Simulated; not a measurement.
# ReO6Sr2Hg, r2SCAN: a self-consistent calculation at fixed positions

Program: an electronic-structure code (development build), plane waves with its own PAW datasets. The cell is a known structure type with other elements put in, at an estimated volume. It was generated, and needn't be a real material.

## Input

Lengths are in Å, energies in eV and positions fractional. Keys for the starting density, mixing and convergence are left out.

```yaml
crystal:
  lattice:
    - [0.0, 5.794712, 0.0]
    - [5.794712, 0.0, 0.0]
    - [2.897356, 2.897356, -4.157785]
  atoms:
    - { symbol: Re, position: [0.5, 0.5, 0.0] }
    - { symbol: O, position: [0.257, 0.257, 0.486] }
    - { symbol: O, position: [0.743, 0.743, 0.514] }
    - { symbol: O, position: [0.2238, 0.2934, 0.0] }
    - { symbol: O, position: [0.2934, 0.7762, 0.0] }
    - { symbol: O, position: [0.7762, 0.7066, 0.0] }
    - { symbol: O, position: [0.7066, 0.2238, 0.0] }
    - { symbol: Sr, position: [0.75, 0.25, 0.5] }
    - { symbol: Sr, position: [0.25, 0.75, 0.5] }
    - { symbol: Hg, position: [0.0, 0.0, 0.0] }
kpoints:
  mp_grid: { grid: [4, 4, 4], shift: [0.0, 0.0, 0.0] }
magnetization:
  spin_polarized: false
scf:
  occupations: { method: fermi_dirac }
  lower_state_search: "off"
hamiltonian:
  pseudopotentials: { kind: paw }
  xc: r2scan
basis:
  ecutwfc: 500
```

## Result

- Free energy: -35233.4455 eV per cell, -3523.3446 eV per atom (its zero depends on the PAW datasets)
- Energy extrapolated to zero smearing: -35233.3371 eV per cell
- Valence electrons: 91
- k-points at the start of the run: 14
- Spin: not polarised

Electrons near each atom are the smooth valence density's integral over a sphere (radii in Å: Re 1.40, O 0.95, Sr 1.40, Hg 1.40). The spheres may overlap, only waves up to 11 Å⁻¹ are summed, and the values aren't ionic charges.

| Atom | Electrons |
|---|---|
| Re 1 | 13.96 |
| O 2 | 5.70 |
| O 3 | 5.70 |
| O 4 | 5.71 |
| O 5 | 5.71 |
| O 6 | 5.71 |
| O 7 | 5.71 |
| Sr 8 | 7.96 |
| Sr 9 | 7.96 |
| Hg 10 | 18.97 |

Long-wave Fourier components of the smooth valence density, as its integral over the cell times exp(-iG·r), in electrons:

| h k l | d, Å | Re | Im |
|---|---|---|---|
| 0 1 0 | 4.754 | 3.37 | 0.00 |
| 0 1 1 | 4.754 | 3.37 | 0.00 |
| 1 0 0 | 4.754 | 3.37 | 0.00 |
| 1 0 1 | 4.754 | 3.37 | 0.00 |
| 0 0 1 | 4.158 | 23.7 | 0.00 |
| 1 1 1 | 4.098 | 22.6 | 0.00 |
| 1 -1 0 | 4.098 | 22.6 | 0.00 |
| 1 1 0 | 2.918 | 19.2 | 0.00 |
| 1 1 2 | 2.918 | 19.2 | 0.00 |
| 1 -1 1 | 2.918 | 19.2 | 0.00 |
| 1 -1 -1 | 2.918 | 19.2 | 0.00 |
| 0 2 1 | 2.897 | 21.6 | 0.00 |
| 2 0 1 | 2.897 | 21.6 | 0.00 |
| 0 1 2 | 2.501 | 4.36 | 0.00 |

This state isn't known to be the ground state.
